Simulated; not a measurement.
# Cs4Cd4Br11, r2SCAN: a self-consistent calculation at fixed positions

Program: an electronic-structure code (development build), plane waves with its own PAW datasets. The cell is a crystal's, with a point defect. It was generated, and needn't be a real material.

## Input

Lengths are in Å, energies in eV and positions fractional. Keys for the starting density, mixing and convergence are left out.

```yaml
crystal:
  lattice:
    - [5.432227, 0.08084, -5.236318]
    - [0.04626, 10.751052, -0.115421]
    - [5.720795, -0.034581, 5.524886]
  atoms:
    - { symbol: Cs, position: [0.021035, 0.002839, 0.979071] }
    - { symbol: Cs, position: [0.969552, 0.505775, 0.99935] }
    - { symbol: Cs, position: [0.484399, 0.014504, 0.502913] }
    - { symbol: Cs, position: [0.499209, 0.490393, 0.514825] }
    - { symbol: Cd, position: [0.021434, 0.247784, 0.51907] }
    - { symbol: Cd, position: [0.977976, 0.727015, 0.509615] }
    - { symbol: Cd, position: [0.507655, 0.256574, 0.996391] }
    - { symbol: Cd, position: [0.511394, 0.761066, 0.024732] }
    - { symbol: Br, position: [0.257491, 0.752634, 0.763302] }
    - { symbol: Br, position: [0.756051, 0.212988, 0.262511] }
    - { symbol: Br, position: [0.753354, 0.727998, 0.246374] }
    - { symbol: Br, position: [0.985872, 0.98322, 0.527363] }
    - { symbol: Br, position: [0.019658, 0.493235, 0.486272] }
    - { symbol: Br, position: [0.495238, 0.985722, 0.020164] }
    - { symbol: Br, position: [0.500536, 0.497653, 0.018635] }
    - { symbol: Br, position: [0.26034, 0.238819, 0.254628] }
    - { symbol: Br, position: [0.258631, 0.750061, 0.268357] }
    - { symbol: Br, position: [0.759434, 0.264187, 0.749801] }
    - { symbol: Br, position: [0.746554, 0.766223, 0.745922] }
kpoints:
  mp_grid: { grid: [3, 2, 3], shift: [0.0, 0.5, 0.0] }
magnetization:
  spin_polarized: false
scf:
  occupations: { method: cold, width: 0.2185 }
  lower_state_search: "off"
hamiltonian:
  pseudopotentials: { kind: paw }
  xc: r2scan
total_charge: -2
basis:
  ecutwfc: 500
```

## Result

- Free energy: -86549.9030 eV per cell, -4555.2581 eV per atom (its zero depends on the PAW datasets)
- Energy extrapolated to zero smearing: -86549.9004 eV per cell
- Valence electrons: 195
- k-points at the start of the run: 9
- Spin: not polarised

Electrons near each atom are the smooth valence density's integral over a sphere (radii in Å: Cs 1.40, Cd 1.40, Br 1.40). The spheres may overlap, only waves up to 11 Å⁻¹ are summed, and the values aren't ionic charges.

| Atom | Electrons |
|---|---|
| Cs 1 | 6.70 |
| Cs 2 | 6.70 |
| Cs 3 | 6.70 |
| Cs 4 | 6.69 |
| Cd 5 | 18.77 |
| Cd 6 | 18.79 |
| Cd 7 | 18.77 |
| Cd 8 | 18.84 |
| Br 9 | 6.15 |
| Br 10 | 6.15 |
| Br 11 | 6.22 |
| Br 12 | 6.17 |
| Br 13 | 6.23 |
| Br 14 | 6.25 |
| Br 15 | 6.19 |
| Br 16 | 6.17 |
| Br 17 | 6.18 |
| Br 18 | 6.19 |
| Br 19 | 6.21 |

Long-wave Fourier components of the smooth valence density, as its integral over the cell times exp(-iG·r), in electrons:

| h k l | d, Å | Re | Im |
|---|---|---|---|
| 0 1 0 | 10.749 | -0.68 | 6.18 |
| 0 0 1 | 7.948 | -0.98 | -4.43 |
| 1 0 0 | 7.539 | -0.94 | 7.58 |
| 0 1 -1 | 6.420 | 4.03 | 0.81 |
| 0 1 1 | 6.362 | 1.17 | 2.17 |
| 1 1 0 | 6.236 | -2.43 | -1.80 |
| 1 -1 0 | 6.111 | -2.82 | -2.08 |
| 1 0 1 | 5.571 | -71.6 | 10.6 |
| 0 2 0 | 5.374 | -59.8 | -2.38 |
| 1 0 -1 | 5.374 | -60.9 | -4.64 |
| 1 1 1 | 4.965 | 4.37 | 4.31 |
| 1 -1 1 | 4.927 | -0.31 | -3.72 |
| 1 1 -1 | 4.849 | 6.90 | -10.5 |
| 1 -1 -1 | 4.765 | -3.85 | 1.05 |

This state isn't known to be the ground state.
